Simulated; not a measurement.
# Cs, PBE: a self-consistent calculation at fixed positions

Program: an electronic-structure code (development build), plane waves with its own PAW datasets. The system is an isolated atom, molecule or cluster in a periodic box.

## Input

Lengths are in Å, energies in eV and positions fractional. Keys for the starting density, mixing and convergence are left out.

```yaml
crystal:
  lattice:
    - [8.044872, 0.0, 0.0]
    - [0.0, 8.044872, 0.0]
    - [0.0, 0.0, 8.044872]
  atoms:
    - { symbol: Cs, position: [0.5, 0.5, 0.5], spin: 1.0 }
kpoints:
  mp_grid: { grid: [1, 1, 1], shift: [0.0, 0.0, 0.0] }
magnetization:
  spin_polarized: true
scf:
  occupations: { method: gaussian, width: 0.023 }
hamiltonian:
  pseudopotentials: { kind: paw }
  xc: pbe
basis:
  ecutwfc: 420
```

## Result

- Free energy: -5670.5091 eV per cell, -5670.5091 eV per atom (its zero depends on the PAW datasets)
- Energy extrapolated to zero smearing: -5670.5091 eV per cell
- Valence electrons: 9
- k-points at the start of the run: 1
- Spin: collinear
- Total spin moment of the cell: about 1.0 μB

Electrons near each atom are the smooth valence density's integral over a sphere (radii in Å: Cs 1.40). The spheres may overlap, only waves up to 11 Å⁻¹ are summed, and the values aren't ionic charges. The spin moments are the program's own, from other spheres that don't overlap.

| Atom | Electrons | Spin moment, μB |
|---|---|---|
| Cs 1 | 6.65 | 0.64 |

Long-wave Fourier components of the smooth valence density, as its integral over the cell times exp(-iG·r), in electrons:

| h k l | d, Å | Re | Im |
|---|---|---|---|
| 0 0 1 | 8.045 | -7.26 | 0.00 |
| 0 1 0 | 8.045 | -7.26 | 0.00 |
| 1 0 0 | 8.045 | -7.26 | 0.00 |
| 0 1 1 | 5.689 | 6.18 | 0.00 |
| 0 1 -1 | 5.689 | 6.18 | 0.00 |
| 1 0 1 | 5.689 | 6.18 | 0.00 |
| 1 0 -1 | 5.689 | 6.18 | 0.00 |
| 1 1 0 | 5.689 | 6.18 | 0.00 |
| 1 -1 0 | 5.689 | 6.18 | 0.00 |
| 1 1 1 | 4.645 | -5.36 | 0.00 |
| 1 1 -1 | 4.645 | -5.36 | 0.00 |
| 1 -1 1 | 4.645 | -5.36 | 0.00 |
| 1 -1 -1 | 4.645 | -5.36 | 0.00 |
| 0 0 2 | 4.022 | 4.71 | 0.00 |

This state isn't known to be the ground state.
